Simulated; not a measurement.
# Br6Cs, r2SCAN: a self-consistent calculation at fixed positions

Program: an electronic-structure code (development build), plane waves with its own PAW datasets. The system is an isolated atom, molecule or cluster in a periodic box.

## Input

Lengths are in Å, energies in eV and positions fractional. Keys for the starting density, mixing and convergence are left out.

```yaml
crystal:
  lattice:
    - [15.564138, 0.0, 0.0]
    - [0.0, 10.69662, 0.0]
    - [0.0, 0.0, 15.891091]
  atoms:
    - { symbol: Br, position: [0.716842037, 0.52626585, 0.416299689] }
    - { symbol: Br, position: [0.516304029, 0.587990453, 0.277332105] }
    - { symbol: Cs, position: [0.495061433, 0.500273999, 0.500482259] }
    - { symbol: Br, position: [0.461664554, 0.412009547, 0.722667895] }
    - { symbol: Br, position: [0.692127438, 0.438559183, 0.625493886] }
    - { symbol: Br, position: [0.283157963, 0.47397973, 0.596631666] }
    - { symbol: Br, position: [0.312639775, 0.57160795, 0.36167472] }
kpoints:
  mp_grid: { grid: [1, 1, 1], shift: [0.0, 0.0, 0.0] }
magnetization:
  spin_polarized: false
scf:
  occupations: { method: fermi_dirac }
  lower_state_search: "off"
hamiltonian:
  pseudopotentials: { kind: paw }
  xc: r2scan
basis:
  ecutwfc: 500
```

## Result

- Free energy: -22441.2295 eV per cell, -3205.8899 eV per atom (its zero depends on the PAW datasets)
- Energy extrapolated to zero smearing: -22440.8717 eV per cell
- Valence electrons: 51
- k-points at the start of the run: 1
- Spin: not polarised

Electrons near each atom are the smooth valence density's integral over a sphere (radii in Å: Br 1.40, Cs 1.40). The spheres may overlap, only waves up to 11 Å⁻¹ are summed, and the values aren't ionic charges.

| Atom | Electrons |
|---|---|
| Br 1 | 5.77 |
| Br 2 | 5.77 |
| Cs 3 | 6.68 |
| Br 4 | 5.78 |
| Br 5 | 5.77 |
| Br 6 | 5.78 |
| Br 7 | 5.77 |

Long-wave Fourier components of the smooth valence density, as its integral over the cell times exp(-iG·r), in electrons:

| h k l | d, Å | Re | Im |
|---|---|---|---|
| 0 0 1 | 15.891 | -31.3 | 0.13 |
| 1 0 0 | 15.564 | -29.5 | -1.13 |
| 1 0 1 | 11.119 | 15.8 | -0.01 |
| 1 0 -1 | 11.119 | 15.6 | -0.64 |
| 0 1 0 | 10.697 | -43.9 | 0.40 |
| 0 1 1 | 8.874 | 39.3 | -0.42 |
| 0 1 -1 | 8.874 | 16.3 | 0.12 |
| 1 1 0 | 8.815 | 26.6 | 0.45 |
| 1 -1 0 | 8.815 | 23.4 | 1.08 |
| 0 0 2 | 7.946 | -0.23 | -0.58 |
| 2 0 0 | 7.782 | -1.53 | 2.39 |
| 1 1 1 | 7.709 | -23.5 | -0.57 |
| 1 1 -1 | 7.709 | -6.91 | 1.58 |
| 1 -1 1 | 7.709 | -5.25 | 0.94 |

This state isn't known to be the ground state.
